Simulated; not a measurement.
# Dy2Ti4, r2SCAN +U: a self-consistent calculation at fixed positions

Program: an electronic-structure code (development build), plane waves with its own PAW datasets. The cell is a known structure type with other elements put in, at an estimated volume. It was generated, and needn't be a real material.

## Input

Lengths are in Å, energies in eV and positions fractional. Keys for the starting density, mixing and convergence are left out.

```yaml
crystal:
  lattice:
    - [0.0, 3.81475446, 3.81475446]
    - [3.81475446, 0.0, 3.81475446]
    - [3.81475446, 3.81475446, 0.0]
  atoms:
    - { symbol: Dy, position: [0.0, 0.0, 0.0], spin: 5.0 }
    - { symbol: Dy, position: [0.25, 0.25, 0.25], spin: -5.0 }
    - { symbol: Ti, position: [0.625, 0.625, 0.625], spin: 1.0 }
    - { symbol: Ti, position: [0.125, 0.625, 0.625], spin: -1.0 }
    - { symbol: Ti, position: [0.625, 0.625, 0.125], spin: 1.0 }
    - { symbol: Ti, position: [0.625, 0.125, 0.625], spin: -1.0 }
kpoints:
  mp_grid: { grid: [4, 4, 4], shift: [0.0, 0.0, 0.0] }
magnetization:
  spin_polarized: true
scf:
  occupations: { method: fermi_dirac }
hamiltonian:
  pseudopotentials: { kind: paw }
  xc: r2scan
  hubbard:
    projectors: all-electron-ortho-atomic
    sites:
      - { species: Dy, l: f, u_eff: 5.71 }
      - { species: Ti, l: d, u_eff: 4.43 }
basis:
  ecutwfc: 500
```

## Result

- Free energy: -31236.3509 eV per cell, -5206.0585 eV per atom (its zero depends on the PAW datasets)
- Energy extrapolated to zero smearing: -31236.2566 eV per cell
- Valence electrons: 88
- k-points at the start of the run: 36 (the crystal's symmetry wasn't imposed)
- Spin: collinear
- Total spin moment of the cell: about 0.0 μB

Electrons near each atom are the smooth valence density's integral over a sphere (radii in Å: Dy 1.40, Ti 1.40). The spheres may overlap, only waves up to 11 Å⁻¹ are summed, and the values aren't ionic charges. The spin moments are the program's own, from other spheres that don't overlap.

| Atom | Electrons | Spin moment, μB |
|---|---|---|
| Dy 1 | 18.00 | 5.21 |
| Dy 2 | 18.00 | -5.21 |
| Ti 3 | 11.18 | 1.78 |
| Ti 4 | 11.18 | -1.78 |
| Ti 5 | 11.18 | 1.78 |
| Ti 6 | 11.18 | -1.78 |

Long-wave Fourier components of the smooth valence density, as its integral over the cell times exp(-iG·r), in electrons:

| h k l | d, Å | Re | Im |
|---|---|---|---|
| 0 0 1 | 4.405 | 2.47 | -2.47 |
| 0 1 0 | 4.405 | 2.47 | -2.47 |
| 1 0 0 | 4.405 | 2.47 | -2.47 |
| 1 1 1 | 4.405 | 2.47 | 2.47 |
| 0 1 -1 | 2.697 | 23.1 | 0.00 |
| 1 0 -1 | 2.697 | 23.1 | 0.00 |
| 1 1 2 | 2.697 | 23.0 | 0.00 |
| 1 2 1 | 2.697 | 23.1 | 0.00 |
| 1 -1 0 | 2.697 | 23.0 | 0.00 |
| 2 1 1 | 2.697 | 23.1 | 0.00 |
| 1 1 -1 | 2.300 | 18.0 | -18.0 |
| 1 2 0 | 2.300 | 18.1 | 18.0 |
| 2 1 0 | 2.300 | 18.0 | 18.0 |
| 2 2 1 | 2.300 | 18.0 | -18.0 |

A later search on this cell and these settings reached a lower state, so the state above isn't the ground state. An open f shell has many self-consistent states, and a run often ends in a higher one.
